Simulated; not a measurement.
# V6Rh2, r2SCAN: a self-consistent calculation at fixed positions

Program: an electronic-structure code (development build), plane waves with its own PAW datasets. The cell is disordered. It was generated, and needn't be a real material.

## Input

Lengths are in Å, energies in eV and positions fractional. Keys for the starting density, mixing and convergence are left out.

```yaml
crystal:
  lattice:
    - [4.225367, -0.698645, 0.583189]
    - [0.352005, 4.882336, 0.197078]
    - [0.424697, -0.039325, 5.771318]
  atoms:
    - { symbol: V, position: [0.578273, 0.698789, 0.20631] }
    - { symbol: V, position: [0.109654, 0.377396, 0.502801] }
    - { symbol: V, position: [0.046489, 0.86742, 0.379706] }
    - { symbol: V, position: [0.537677, 0.493661, 0.73225] }
    - { symbol: V, position: [0.6374, 0.196162, 0.339443] }
    - { symbol: V, position: [0.274857, 0.984218, 0.736415] }
    - { symbol: Rh, position: [0.076963, 0.48729, 0.066653] }
    - { symbol: Rh, position: [0.73604, 0.099678, 0.916304] }
kpoints:
  mp_grid: { grid: [4, 4, 3], shift: [0.0, 0.0, 0.5] }
magnetization:
  spin_polarized: false
scf:
  occupations: { method: fermi_dirac }
  lower_state_search: "off"
hamiltonian:
  pseudopotentials: { kind: paw }
  xc: r2scan
basis:
  ecutwfc: 500
```

## Result

- Free energy: -30330.7850 eV per cell, -3791.3481 eV per atom (its zero depends on the PAW datasets)
- Energy extrapolated to zero smearing: -30330.6150 eV per cell
- Valence electrons: 112
- k-points at the start of the run: 26
- Spin: not polarised

Electrons near each atom are the smooth valence density's integral over a sphere (radii in Å: V 1.40, Rh 1.40). The spheres may overlap, only waves up to 11 Å⁻¹ are summed, and the values aren't ionic charges.

| Atom | Electrons |
|---|---|
| V 1 | 12.48 |
| V 2 | 12.56 |
| V 3 | 12.38 |
| V 4 | 12.31 |
| V 5 | 12.61 |
| V 6 | 12.34 |
| Rh 7 | 16.53 |
| Rh 8 | 16.56 |

Long-wave Fourier components of the smooth valence density, as the integral over the cell of the density times exp(-iG·r), in electrons:

| h k l | d, Å | Re | Im |
|---|---|---|---|
| 0 0 1 | 5.652 | 1.55 | -4.13 |
| 0 1 0 | 4.873 | -2.98 | -8.29 |
| 1 0 0 | 4.209 | 1.19 | 2.49 |
| 0 1 1 | 3.801 | 6.20 | 7.44 |
| 1 0 1 | 3.781 | 4.66 | 2.97 |
| 0 1 -1 | 3.589 | -11.3 | -4.16 |
| 1 -1 0 | 3.347 | -10.1 | 7.65 |
| 1 0 -1 | 3.078 | -8.99 | 17.6 |
| 1 -1 1 | 3.058 | -4.84 | 18.2 |
| 1 1 0 | 3.045 | 4.92 | 6.30 |
| 1 1 1 | 2.921 | 3.40 | 11.2 |
| 0 0 2 | 2.826 | -5.46 | 8.82 |
| 1 -1 -1 | 2.730 | -16.0 | 8.37 |
| 1 0 2 | 2.616 | 13.6 | -2.25 |

This state isn't known to be the ground state.
